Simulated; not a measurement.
# Al4Sr, a composed functional: a self-consistent calculation at fixed positions

Program: an electronic-structure code (development build), plane waves with its own PAW datasets. The cell is strained, with displaced atoms. It was generated, and needn't be a real material.

## Input

Lengths are in Å, energies in eV and positions fractional. Keys for the starting density, mixing and convergence are left out.

```yaml
crystal:
  lattice:
    - [0.043433, 4.369526, -0.015871]
    - [4.554194, 0.043433, 0.052231]
    - [2.233619, 2.226289, -5.668001]
  atoms:
    - { symbol: Al, position: [0.81222, 0.196709, 0.478229] }
    - { symbol: Al, position: [0.328884, 0.763788, 0.47994] }
    - { symbol: Al, position: [0.384127, 0.417249, 0.14016] }
    - { symbol: Al, position: [0.698475, 0.59469, 0.753515] }
    - { symbol: Sr, position: [0.051731, 0.918129, 0.029279] }
kpoints:
  mp_grid: { grid: [3, 3, 2], shift: [0, 0, 0] }
magnetization:
  spin_polarized: false
scf:
  occupations: { method: fermi_dirac }
hamiltonian:
  pseudopotentials: { kind: paw }
  xc:
    exchange: pbe
    correlation: pbe
    exx: { coeff: 0.229, omega: 0.232 }
basis:
  ecutwfc: 420
```

## Result

The hybrid ran on the mesh above. Its free energy and density were then corrected to a 5×4×3 mesh, by adding the change that a PBE run showed between the two meshes.

- Free energy: -5697.4420 eV per cell, -1139.4884 eV per atom (its zero depends on the PAW datasets)
- Valence electrons: 22
- k-points at the start of the run: 10
- Spin: not polarised

Electrons near each atom are the smooth valence density's integral over a sphere (radii in Å: Al 1.40, Sr 1.40). The spheres may overlap, only waves up to 11 Å⁻¹ are summed, and the values aren't ionic charges.

| Atom | Electrons |
|---|---|
| Al 1 | 1.95 |
| Al 2 | 1.94 |
| Al 3 | 2.24 |
| Al 4 | 2.24 |
| Sr 5 | 8.12 |

Long-wave Fourier components of the smooth valence density, as its integral over the cell times exp(-iG·r), in electrons:

| h k l | d, Å | Re | Im |
|---|---|---|---|
| 0 0 1 | 5.685 | 5.05 | -1.49 |
| 0 1 0 | 4.260 | 3.80 | 3.36 |
| 0 1 1 | 4.193 | 3.45 | 1.31 |
| 1 0 1 | 4.088 | 3.07 | -3.28 |
| 1 0 0 | 4.068 | 4.41 | -1.59 |
| 1 1 1 | 3.183 | 4.91 | 0.32 |
| 1 -1 0 | 3.122 | 3.26 | -3.08 |
| 0 1 -1 | 2.946 | 3.44 | 2.84 |
| 0 1 2 | 2.880 | 4.71 | 0.84 |
| 1 0 2 | 2.873 | 3.19 | -2.82 |
| 1 0 -1 | 2.852 | 4.70 | -0.84 |
| 0 0 2 | 2.842 | 4.20 | -1.74 |
| 1 1 0 | 2.790 | 4.71 | 0.57 |
| 1 1 2 | 2.765 | 5.07 | -0.58 |

This state isn't known to be the ground state.
